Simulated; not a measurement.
# Fe2Bi4, r2SCAN: a self-consistent calculation at fixed positions

Program: an electronic-structure code (development build), plane waves with its own PAW datasets. The cell is a known structure type with other elements put in, then strained and with its atoms displaced. It was generated, and needn't be a real material.

## Input

Lengths are in Å, energies in eV and positions fractional. Keys for the starting density, mixing and convergence are left out.

```yaml
crystal:
  lattice:
    - [0.011923, 5.099336, 5.157826]
    - [5.219626, 0.000875, 5.168874]
    - [5.206968, 5.097726, 0.013534]
  atoms:
    - { symbol: Fe, position: [0.002528, 0.000719, 0.000345] }
    - { symbol: Fe, position: [0.253367, 0.255084, 0.251587] }
    - { symbol: Bi, position: [0.109974, 0.138096, 0.125296] }
    - { symbol: Bi, position: [0.61784, 0.117402, 0.131948] }
    - { symbol: Bi, position: [0.124401, 0.131525, 0.621574] }
    - { symbol: Bi, position: [0.1215, 0.640403, 0.117812] }
kpoints:
  mp_grid: { grid: [3, 3, 3], shift: [0.5, 0.0, 0.5] }
magnetization:
  spin_polarized: false
scf:
  occupations: { method: gaussian, width: 0.019 }
  lower_state_search: "off"
hamiltonian:
  pseudopotentials: { kind: paw }
  xc: r2scan
basis:
  ecutwfc: 500
```

## Result

- Free energy: -58607.9429 eV per cell, -9767.9905 eV per atom (its zero depends on the PAW datasets)
- Energy extrapolated to zero smearing: -58607.9429 eV per cell
- Valence electrons: 92
- k-points at the start of the run: 14
- Spin: not polarised

Electrons near each atom are the smooth valence density's integral over a sphere (radii in Å: Fe 1.40, Bi 1.40). The spheres may overlap, only waves up to 11 Å⁻¹ are summed, and the values aren't ionic charges.

| Atom | Electrons |
|---|---|
| Fe 1 | 17.14 |
| Fe 2 | 17.02 |
| Bi 3 | 13.10 |
| Bi 4 | 13.15 |
| Bi 5 | 13.15 |
| Bi 6 | 13.17 |

Long-wave Fourier components of the smooth valence density, as its integral over the cell times exp(-iG·r), in electrons:

| h k l | d, Å | Re | Im |
|---|---|---|---|
| 1 1 1 | 5.961 | 33.3 | 31.8 |
| 0 1 0 | 5.959 | 32.0 | -32.1 |
| 1 0 0 | 5.943 | 32.5 | -31.8 |
| 0 0 1 | 5.940 | 31.9 | -32.4 |
| 0 1 1 | 5.207 | -0.08 | 0.54 |
| 1 1 0 | 5.157 | -0.47 | 0.40 |
| 1 0 1 | 5.098 | 1.53 | 0.26 |
| 1 2 1 | 3.673 | 25.8 | 0.68 |
| 1 0 -1 | 3.655 | 25.7 | -0.29 |
| 1 -1 0 | 3.643 | 25.6 | 0.96 |
| 1 1 2 | 3.643 | 25.6 | -1.19 |
| 2 1 1 | 3.626 | 25.7 | -3.59 |
| 0 1 -1 | 3.624 | 25.7 | 1.71 |
| 1 2 2 | 3.135 | 0.47 | 0.84 |

This state isn't known to be the ground state.
